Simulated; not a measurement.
# ReO6Sr2Lu, a composed functional: a self-consistent calculation at fixed positions

Program: an electronic-structure code (development build), plane waves with its own PAW datasets. The cell is a known structure type with other elements put in, then strained and with its atoms displaced. It was generated, and needn't be a real material.

## Input

Lengths are in Å, energies in eV and positions fractional. Keys for the starting density, mixing and convergence are left out.

```yaml
crystal:
  lattice:
    - [0.038756, 4.066617, 4.148536]
    - [4.243652, 0.023127, 4.164165]
    - [4.216012, 4.054605, 0.050767]
  atoms:
    - { symbol: Re, position: [0.050148, 0.976062, 0.96477] }
    - { symbol: O, position: [0.74379, 0.262289, 0.277154] }
    - { symbol: O, position: [0.256237, 0.728054, 0.247802] }
    - { symbol: O, position: [0.275413, 0.733087, 0.756074] }
    - { symbol: O, position: [0.799296, 0.236264, 0.779622] }
    - { symbol: O, position: [0.270548, 0.234723, 0.749699] }
    - { symbol: O, position: [0.77392, 0.781695, 0.194899] }
    - { symbol: Sr, position: [0.220256, 0.265238, 0.292278] }
    - { symbol: Sr, position: [0.74423, 0.768064, 0.762476] }
    - { symbol: Lu, position: [0.516877, 0.51255, 0.486965] }
kpoints:
  mp_grid: { grid: [4, 4, 4], shift: [0.0, 0.0, 0.0] }
magnetization:
  spin_polarized: false
scf:
  occupations: { method: fermi_dirac, width: 0.0872 }
  lower_state_search: "off"
hamiltonian:
  pseudopotentials: { kind: paw }
  xc: { exchange: r2scan, correlation: pbesol }
total_charge: 1
basis:
  ecutwfc: 500
```

## Result

- Free energy: -36215.3574 eV per cell, -3621.5357 eV per atom (its zero depends on the PAW datasets)
- Energy extrapolated to zero smearing: -36215.3029 eV per cell
- Valence electrons: 95
- k-points at the start of the run: 36
- Spin: not polarised

Electrons near each atom are the smooth valence density's integral over a sphere (radii in Å: Re 1.40, O 0.95, Sr 1.40, Lu 1.40). The spheres may overlap, only waves up to 11 Å⁻¹ are summed, and the values aren't ionic charges.

| Atom | Electrons |
|---|---|
| Re 1 | 14.26 |
| O 2 | 5.70 |
| O 3 | 5.76 |
| O 4 | 5.79 |
| O 5 | 5.80 |
| O 6 | 5.72 |
| O 7 | 5.74 |
| Sr 8 | 7.94 |
| Sr 9 | 7.92 |
| Lu 10 | 23.58 |

Long-wave Fourier components of the smooth valence density, as its integral over the cell times exp(-iG·r), in electrons:

| h k l | d, Å | Re | Im |
|---|---|---|---|
| 1 1 1 | 4.810 | -7.59 | 2.26 |
| 0 1 0 | 4.774 | -9.40 | 3.09 |
| 1 0 0 | 4.752 | -8.70 | -1.24 |
| 0 0 1 | 4.733 | -9.06 | 1.06 |
| 0 1 1 | 4.210 | 28.2 | 9.91 |
| 1 1 0 | 4.130 | 28.0 | -4.60 |
| 1 0 1 | 4.049 | 28.7 | 0.56 |
| 1 2 1 | 2.972 | 24.2 | -2.40 |
| 1 0 -1 | 2.925 | 23.5 | -3.10 |
| 1 1 2 | 2.922 | 24.7 | 4.40 |
| 1 -1 0 | 2.914 | 24.2 | 0.37 |
| 2 1 1 | 2.904 | 25.0 | -3.85 |
| 0 1 -1 | 2.879 | 24.9 | -1.46 |
| 1 2 2 | 2.540 | -5.69 | 3.88 |

This state isn't known to be the ground state.
